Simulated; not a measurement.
# ErSe, HSE06: a self-consistent calculation at fixed positions

Program: an electronic-structure code (development build), plane waves with its own PAW datasets. The cell is a known structure type with other elements put in, at an estimated volume. It was generated, and needn't be a real material.

## Input

Lengths are in Å, energies in eV and positions fractional. Keys for the starting density, mixing and convergence are left out.

```yaml
crystal:
  lattice:
    - [0.0, 2.79547, 2.79547]
    - [2.79547, 0.0, 2.79547]
    - [2.79547, 2.79547, 0.0]
  atoms:
    - { symbol: Er, position: [0.0, 0.0, 0.0] }
    - { symbol: Se, position: [0.5, 0.5, 0.5] }
kpoints:
  mp_grid: { grid: [3, 3, 3], shift: [0, 0, 0] }
magnetization:
  spin_polarized: false
scf:
  occupations: { method: fermi_dirac }
hamiltonian:
  pseudopotentials: { kind: paw }
  xc: hse06
basis:
  ecutwfc: 420
```

## Result

The hybrid ran on the mesh above. Its free energy and density were then corrected to a 6×6×6 mesh, by adding the change that a PBE run showed between the two meshes.

- Free energy: -17558.5827 eV per cell, -8779.2914 eV per atom (its zero depends on the PAW datasets)
- Valence electrons: 38
- Spin: not polarised

Electrons near each atom are the smooth valence density's integral over a sphere (radii in Å: Er 1.40, Se 1.40). The spheres may overlap, only waves up to 11 Å⁻¹ are summed, and the values aren't ionic charges.

| Atom | Electrons |
|---|---|
| Er 1 | 20.19 |
| Se 2 | 15.34 |

Long-wave Fourier components of the smooth valence density, as its integral over the cell times exp(-iG·r), in electrons:

| h k l | d, Å | Re | Im |
|---|---|---|---|
| 0 0 1 | 3.228 | 3.85 | 0.00 |
| 0 1 0 | 3.228 | 3.85 | 0.00 |
| 1 0 0 | 3.228 | 3.85 | 0.00 |
| 1 1 1 | 3.228 | 3.85 | 0.00 |
| 0 1 1 | 2.796 | 24.5 | 0.00 |
| 1 0 1 | 2.796 | 24.5 | 0.00 |
| 1 1 0 | 2.796 | 24.5 | 0.00 |
| 0 1 -1 | 1.977 | 17.9 | 0.00 |
| 1 0 -1 | 1.977 | 17.9 | 0.00 |
| 1 1 2 | 1.977 | 17.9 | 0.00 |
| 1 2 1 | 1.977 | 17.9 | 0.00 |
| 1 -1 0 | 1.977 | 17.9 | 0.00 |
| 2 1 1 | 1.977 | 17.9 | 0.00 |
| 0 1 2 | 1.686 | 1.86 | 0.00 |

A later search on this cell and these settings reached a lower state, so the state above isn't the ground state.
